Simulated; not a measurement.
# Ni2PrSb2, r2SCAN: a self-consistent calculation at fixed positions

Program: an electronic-structure code (development build), plane waves with its own PAW datasets. The cell is a known structure type with other elements put in, at an estimated volume. It was generated, and needn't be a real material.

## Input

Lengths are in Å, energies in eV and positions fractional. Keys for the starting density, mixing and convergence are left out.

```yaml
crystal:
  lattice:
    - [0.0, 4.373328, 0.0]
    - [4.373328, 0.0, 0.0]
    - [2.186664, 2.186664, -5.283119]
  atoms:
    - { symbol: Ni, position: [0.75, 0.25, 0.5] }
    - { symbol: Ni, position: [0.25, 0.75, 0.5] }
    - { symbol: Pr, position: [0.0, 0.0, 0.0] }
    - { symbol: Sb, position: [0.375, 0.375, 0.25] }
    - { symbol: Sb, position: [0.625, 0.625, 0.75] }
kpoints:
  mp_grid: { grid: [5, 5, 4], shift: [0.5, 0.5, 0.5] }
magnetization:
  spin_polarized: false
scf:
  occupations: { method: fermi_dirac }
hamiltonian:
  pseudopotentials: { kind: paw }
  xc: r2scan
basis:
  ecutwfc: 500
```

## Result

- Free energy: -31639.0459 eV per cell, -6327.8092 eV per atom (its zero depends on the PAW datasets)
- Energy extrapolated to zero smearing: -31638.8586 eV per cell
- Valence electrons: 79
- k-points at the start of the run: 50 (the crystal's symmetry wasn't imposed)
- Spin: not polarised

Electrons near each atom are the smooth valence density's integral over a sphere (radii in Å: Ni 1.38, Pr 1.40, Sb 1.40). The spheres may overlap, only waves up to 11 Å⁻¹ are summed, and the values aren't ionic charges.

| Atom | Electrons |
|---|---|
| Ni 1 | 17.70 |
| Ni 2 | 17.70 |
| Pr 3 | 10.35 |
| Sb 4 | 13.39 |
| Sb 5 | 13.39 |

Long-wave Fourier components of the smooth valence density, as the integral over the cell of the density times exp(-iG·r), in electrons:

| h k l | d, Å | Re | Im |
|---|---|---|---|
| 0 0 1 | 5.283 | -23.2 | 0.00 |
| 0 1 0 | 4.041 | -7.61 | 0.00 |
| 0 1 1 | 4.041 | -7.61 | 0.00 |
| 1 0 0 | 4.041 | -7.61 | 0.00 |
| 1 0 1 | 4.041 | -7.61 | 0.00 |
| 1 1 1 | 3.092 | -3.82 | 0.00 |
| 1 -1 0 | 3.092 | -3.82 | 0.00 |
| 0 1 2 | 2.743 | 16.5 | 0.00 |
| 0 1 -1 | 2.743 | 16.5 | 0.00 |
| 1 0 2 | 2.743 | 16.5 | 0.00 |
| 1 0 -1 | 2.743 | 16.5 | 0.00 |
| 1 1 0 | 2.669 | 30.3 | 0.00 |
| 1 1 2 | 2.669 | 30.3 | 0.00 |
| 1 -1 1 | 2.669 | 30.3 | 0.00 |

This state isn't known to be the ground state. Spin polarisation was switched off, and a magnetic state may lie much lower.
